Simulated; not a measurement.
# InNd, r2SCAN: a self-consistent calculation at fixed positions

Program: an electronic-structure code (development build), plane waves with its own PAW datasets. The cell is a known structure type with other elements put in, at an estimated volume. It was generated, and needn't be a real material.

## Input

Lengths are in Å, energies in eV and positions fractional. Keys for the starting density, mixing and convergence are left out.

```yaml
crystal:
  lattice:
    - [0.0, 3.20477553, 3.20477553]
    - [3.20477553, 0.0, 3.20477553]
    - [3.20477553, 3.20477553, 0.0]
  atoms:
    - { symbol: In, position: [0.0, 0.0, 0.0] }
    - { symbol: Nd, position: [0.25, 0.25, 0.25] }
kpoints:
  mp_grid: { grid: [5, 5, 5], shift: [0.0, 0.0, 0.0] }
magnetization:
  spin_polarized: false
scf:
  occupations: { method: fermi_dirac }
hamiltonian:
  pseudopotentials: { kind: paw }
  xc: r2scan
basis:
  ecutwfc: 500
```

## Result

- Free energy: -12952.4753 eV per cell, -6476.2377 eV per atom (its zero depends on the PAW datasets)
- Energy extrapolated to zero smearing: -12952.3244 eV per cell
- Valence electrons: 27
- k-points at the start of the run: 63 (the crystal's symmetry wasn't imposed)
- Spin: not polarised

Electrons near each atom are the smooth valence density's integral over a sphere (radii in Å: In 1.40, Nd 1.40). The spheres may overlap, only waves up to 11 Å⁻¹ are summed, and the values aren't ionic charges.

| Atom | Electrons |
|---|---|
| In 1 | 11.84 |
| Nd 2 | 11.70 |

Long-wave Fourier components of the smooth valence density, as its integral over the cell times exp(-iG·r), in electrons:

| h k l | d, Å | Re | Im |
|---|---|---|---|
| 0 0 1 | 3.701 | 8.97 | -8.11 |
| 0 1 0 | 3.701 | 8.97 | -8.11 |
| 1 0 0 | 3.701 | 8.97 | -8.11 |
| 1 1 1 | 3.701 | 8.97 | 8.11 |
| 0 1 1 | 3.205 | 0.89 | 0.00 |
| 1 0 1 | 3.205 | 0.89 | 0.00 |
| 1 1 0 | 3.205 | 0.89 | 0.00 |
| 0 1 -1 | 2.266 | 9.80 | 0.00 |
| 1 0 -1 | 2.266 | 9.80 | 0.00 |
| 1 1 2 | 2.266 | 9.80 | 0.00 |
| 1 2 1 | 2.266 | 9.80 | 0.00 |
| 1 -1 0 | 2.266 | 9.80 | 0.00 |
| 2 1 1 | 2.266 | 9.80 | 0.00 |
| 1 1 -1 | 1.933 | 4.40 | -2.87 |

This state isn't known to be the ground state.
